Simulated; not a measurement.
# Cu3O7PrK2, PBE: a self-consistent calculation at fixed positions

Program: an electronic-structure code (development build), plane waves with its own PAW datasets. The cell is a known structure type with other elements put in, then strained and with its atoms displaced. It was generated, and needn't be a real material.

## Input

Lengths are in Å, energies in eV and positions fractional. Keys for the starting density, mixing and convergence are left out.

```yaml
crystal:
  lattice:
    - [3.87117, 0.011709, 0.003111]
    - [0.011903, 3.963866, 0.008894]
    - [0.009428, 0.026516, 11.795224]
  atoms:
    - { symbol: Cu, position: [0.997692, 0.004995, 0.008284] }
    - { symbol: O, position: [0.959963, 0.435627, 0.991222] }
    - { symbol: O, position: [0.478106, 0.938126, 0.410115] }
    - { symbol: O, position: [0.553118, 0.979508, 0.594357] }
    - { symbol: O, position: [0.031319, 0.521144, 0.379382] }
    - { symbol: O, position: [0.042083, 0.566523, 0.629978] }
    - { symbol: Pr, position: [0.479361, 0.507464, 0.523917] }
    - { symbol: K, position: [0.54709, 0.512142, 0.159112] }
    - { symbol: K, position: [0.530257, 0.520847, 0.817961] }
    - { symbol: Cu, position: [0.948769, 0.091401, 0.354702] }
    - { symbol: Cu, position: [0.977972, 0.021424, 0.639675] }
    - { symbol: O, position: [0.043404, 0.012175, 0.179533] }
    - { symbol: O, position: [0.024493, 0.051108, 0.821129] }
kpoints:
  mp_grid: { grid: [5, 5, 2], shift: [0.0, 0.0, 0.0] }
magnetization:
  spin_polarized: false
scf:
  occupations: { method: fermi_dirac }
  lower_state_search: "off"
hamiltonian:
  pseudopotentials: { kind: paw }
  xc: pbe
basis:
  ecutwfc: 420
```

## Result

- Free energy: -33852.9739 eV per cell, -2604.0749 eV per atom (its zero depends on the PAW datasets)
- Energy extrapolated to zero smearing: -33852.7610 eV per cell
- Valence electrons: 130
- k-points at the start of the run: 26
- Spin: not polarised

Electrons near each atom are the smooth valence density's integral over a sphere (radii in Å: Cu 1.40, O 0.95, Pr 1.40, K 1.40). The spheres may overlap, only waves up to 11 Å⁻¹ are summed, and the values aren't ionic charges.

| Atom | Electrons |
|---|---|
| Cu 1 | 18.88 |
| O 2 | 5.57 |
| O 3 | 5.58 |
| O 4 | 5.80 |
| O 5 | 5.59 |
| O 6 | 5.71 |
| Pr 7 | 10.84 |
| K 8 | 7.90 |
| K 9 | 7.89 |
| Cu 10 | 18.92 |
| Cu 11 | 19.42 |
| O 12 | 5.47 |
| O 13 | 5.43 |

Long-wave Fourier components of the smooth valence density, as its integral over the cell times exp(-iG·r), in electrons:

| h k l | d, Å | Re | Im |
|---|---|---|---|
| 0 0 1 | 11.795 | -15.7 | 1.71 |
| 0 0 2 | 5.898 | 14.1 | -5.61 |
| 0 1 0 | 3.964 | 30.3 | -8.38 |
| 0 0 3 | 3.932 | 29.0 | -0.11 |
| 1 0 0 | 3.871 | 42.2 | 7.13 |
| 0 1 1 | 3.762 | -7.31 | -1.42 |
| 0 1 -1 | 3.752 | 2.09 | 0.26 |
| 1 0 1 | 3.680 | 9.62 | -2.34 |
| 1 0 -1 | 3.676 | 7.14 | 0.97 |
| 0 1 2 | 3.297 | 9.40 | -0.91 |
| 0 1 -2 | 3.283 | -4.81 | 4.42 |
| 1 0 2 | 3.239 | 2.45 | -0.01 |
| 1 0 -2 | 3.234 | 4.35 | -1.39 |
| 0 0 4 | 2.949 | -23.6 | -6.73 |

This state isn't known to be the ground state.
